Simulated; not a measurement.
# In2Ho3Bi, PBEsol: a self-consistent calculation at fixed positions

Program: an electronic-structure code (development build), plane waves with its own PAW datasets. The cell is a crystal's, with a point defect. It was generated, and needn't be a real material.

## Input

Lengths are in Å, energies in eV and positions fractional. Keys for the starting density, mixing and convergence are left out.

```yaml
crystal:
  lattice:
    - [2.71206, 4.596074, -0.006179]
    - [-2.611134, 4.537805, 0.036308]
    - [-0.053133, 0.021754, 6.582479]
  atoms:
    - { symbol: In, position: [0.35462, 0.292172, 0.303767] }
    - { symbol: In, position: [0.57559, 0.741502, 0.751686] }
    - { symbol: Ho, position: [0.027846, 0.014649, 0.973881] }
    - { symbol: Ho, position: [0.948922, 0.119147, 0.523623] }
    - { symbol: Ho, position: [0.278249, 0.356653, 0.730648] }
    - { symbol: Bi, position: [0.780286, 0.681796, 0.26127] }
kpoints:
  mp_grid: { grid: [4, 4, 3], shift: [0.0, 0.0, 0.5] }
magnetization:
  spin_polarized: false
scf:
  occupations: { method: gaussian, width: 0.1302 }
  lower_state_search: "off"
hamiltonian:
  pseudopotentials: { kind: paw }
  xc: pbesol
basis:
  ecutwfc: 420
```

## Result

- Free energy: -56910.1158 eV per cell, -9485.0193 eV per atom (its zero depends on the PAW datasets)
- Energy extrapolated to zero smearing: -56909.7325 eV per cell
- Valence electrons: 104
- k-points at the start of the run: 26
- Spin: not polarised

Electrons near each atom are the smooth valence density's integral over a sphere (radii in Å: In 1.40, Ho 1.40, Bi 1.40). The spheres may overlap, only waves up to 11 Å⁻¹ are summed, and the values aren't ionic charges.

| Atom | Electrons |
|---|---|
| In 1 | 11.66 |
| In 2 | 11.64 |
| Ho 3 | 19.02 |
| Ho 4 | 19.11 |
| Ho 5 | 19.15 |
| Bi 6 | 12.96 |

Long-wave Fourier components of the smooth valence density, as its integral over the cell times exp(-iG·r), in electrons:

| h k l | d, Å | Re | Im |
|---|---|---|---|
| 0 0 1 | 6.582 | -6.95 | 12.4 |
| 1 0 0 | 4.643 | 16.8 | -6.72 |
| 1 1 0 | 4.566 | -0.47 | -2.65 |
| 0 1 0 | 4.554 | 10.9 | -15.9 |
| 1 0 -1 | 3.813 | -11.3 | -1.21 |
| 0 1 1 | 3.776 | 11.8 | 13.5 |
| 1 0 1 | 3.775 | 16.1 | -6.57 |
| 1 1 1 | 3.764 | 7.34 | 3.85 |
| 1 1 -1 | 3.740 | 1.64 | -6.57 |
| 0 1 -1 | 3.715 | 0.69 | 12.4 |
| 0 0 2 | 3.291 | -9.85 | 3.46 |
| 1 0 -2 | 2.698 | 32.0 | 9.56 |
| 0 1 2 | 2.689 | 31.3 | -6.00 |
| 1 1 2 | 2.679 | 41.7 | -14.5 |

This state isn't known to be the ground state.
